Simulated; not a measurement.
# Ta2O6Li2, r2SCAN: a self-consistent calculation at fixed positions

Program: an electronic-structure code (development build), plane waves with its own PAW datasets. The cell is strained, with displaced atoms. It was generated, and needn't be a real material.

## Input

Lengths are in Å, energies in eV and positions fractional. Keys for the starting density, mixing and convergence are left out.

```yaml
crystal:
  lattice:
    - [5.272192, -0.026029, 0.004055]
    - [-2.658638, 4.540547, -0.010817]
    - [-2.639996, 1.513145, 4.679465]
  atoms:
    - { symbol: Ta, position: [0.002874, 0.978256, 0.016268] }
    - { symbol: Ta, position: [0.492255, 0.493646, 0.503717] }
    - { symbol: O, position: [0.118855, 0.265086, 0.211443] }
    - { symbol: O, position: [0.717117, 0.627109, 0.204817] }
    - { symbol: O, position: [0.36637, 0.877494, 0.214788] }
    - { symbol: O, position: [0.21173, 0.371715, 0.717363] }
    - { symbol: O, position: [0.861081, 0.776523, 0.709339] }
    - { symbol: O, position: [0.615898, 0.137133, 0.707728] }
    - { symbol: Li, position: [0.28141, 0.708872, 0.856968] }
    - { symbol: Li, position: [0.768685, 0.21168, 0.340204] }
kpoints:
  mp_grid: { grid: [4, 4, 4], shift: [0.0, 0.5, 0.0] }
magnetization:
  spin_polarized: false
scf:
  occupations: { method: fermi_dirac }
  lower_state_search: "off"
hamiltonian:
  pseudopotentials: { kind: paw }
  xc: r2scan
basis:
  ecutwfc: 500
```

## Result

- Free energy: -23723.8402 eV per cell, -2372.3840 eV per atom (its zero depends on the PAW datasets)
- Energy extrapolated to zero smearing: -23723.8402 eV per cell
- Valence electrons: 68
- k-points at the start of the run: 32
- Spin: not polarised

Electrons near each atom are the smooth valence density's integral over a sphere (radii in Å: Ta 1.40, O 0.95, Li 1.40). The spheres may overlap, only waves up to 11 Å⁻¹ are summed, and the values aren't ionic charges.

| Atom | Electrons |
|---|---|
| Ta 1 | 11.70 |
| Ta 2 | 11.51 |
| O 3 | 5.79 |
| O 4 | 5.81 |
| O 5 | 5.82 |
| O 6 | 5.76 |
| O 7 | 5.79 |
| O 8 | 5.76 |
| Li 9 | 3.06 |
| Li 10 | 3.10 |

Long-wave Fourier components of the smooth valence density, as the integral over the cell of the density times exp(-iG·r), in electrons:

| h k l | d, Å | Re | Im |
|---|---|---|---|
| 0 0 1 | 4.684 | 0.26 | -0.78 |
| 1 -1 -1 | 4.347 | 0.61 | -0.51 |
| 1 0 0 | 4.316 | -0.18 | -0.48 |
| 0 1 0 | 4.314 | 0.16 | 0.37 |
| 1 -1 0 | 3.840 | 16.5 | 2.48 |
| 1 0 -1 | 3.812 | 16.4 | -3.10 |
| 0 1 1 | 3.799 | 15.8 | 3.84 |
| 1 -1 -2 | 2.782 | 10.5 | 3.47 |
| 0 1 -1 | 2.781 | 9.36 | 4.74 |
| 1 0 1 | 2.777 | 10.1 | -2.90 |
| 2 -1 -1 | 2.636 | 3.81 | -0.34 |
| 1 -2 -1 | 2.631 | 1.67 | -1.13 |
| 1 1 0 | 2.608 | 2.79 | 0.47 |
| 1 -1 1 | 2.398 | 0.00 | -0.89 |

This state isn't known to be the ground state.
